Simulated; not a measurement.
# Pd2Dy, RPBE: a self-consistent calculation at fixed positions

Program: an electronic-structure code (development build), plane waves with its own PAW datasets. The cell matches entry 1542024 of the Crystallography Open Database, at 0.976 times its volume per atom.

## Input

Lengths are in Å, energies in eV and positions fractional. Keys for the starting density, mixing and convergence are left out.

```yaml
crystal:
  lattice:
    - [0.0, 4.008956, 0.0]
    - [4.008956, 0.0, 0.0]
    - [2.004478, 2.004478, -4.881762]
  atoms:
    - { symbol: Pd, position: [0.75, 0.25, 0.5] }
    - { symbol: Pd, position: [0.25, 0.75, 0.5] }
    - { symbol: Dy, position: [0.0, 0.0, 0.0] }
kpoints:
  mp_grid: { grid: [5, 5, 4], shift: [0.5, 0.5, 0.5] }
magnetization:
  spin_polarized: false
scf:
  occupations: { method: gaussian, width: 0.0507 }
  lower_state_search: "off"
hamiltonian:
  pseudopotentials: { kind: paw }
  xc: rpbe
basis:
  ecutwfc: 420
```

## Result

- Free energy: -24575.0466 eV per cell, -8191.6822 eV per atom (its zero depends on the PAW datasets)
- Energy extrapolated to zero smearing: -24575.0181 eV per cell
- Valence electrons: 56
- k-points at the start of the run: 30
- Spin: not polarised

Electrons near each atom are the smooth valence density's integral over a sphere (radii in Å: Pd 1.40, Dy 1.40). The spheres may overlap, only waves up to 11 Å⁻¹ are summed, and the values aren't ionic charges.

| Atom | Electrons |
|---|---|
| Pd 1 | 17.16 |
| Pd 2 | 17.16 |
| Dy 3 | 17.76 |

Long-wave Fourier components of the smooth valence density, as its integral over the cell times exp(-iG·r), in electrons:

| h k l | d, Å | Re | Im |
|---|---|---|---|
| 0 0 1 | 4.882 | -14.2 | 0.00 |
| 0 1 0 | 3.708 | 14.4 | 0.00 |
| 0 1 1 | 3.708 | 14.4 | 0.00 |
| 1 0 0 | 3.708 | 14.4 | 0.00 |
| 1 0 1 | 3.708 | 14.4 | 0.00 |
| 1 1 1 | 2.835 | -9.94 | 0.00 |
| 1 -1 0 | 2.835 | -9.94 | 0.00 |
| 0 1 2 | 2.527 | 11.1 | 0.00 |
| 0 1 -1 | 2.527 | 11.1 | 0.00 |
| 1 0 2 | 2.527 | 11.1 | 0.00 |
| 1 0 -1 | 2.527 | 11.1 | 0.00 |
| 1 1 0 | 2.451 | 30.1 | 0.00 |
| 1 1 2 | 2.451 | 30.1 | 0.00 |
| 1 -1 1 | 2.451 | 30.1 | 0.00 |

This state isn't known to be the ground state.
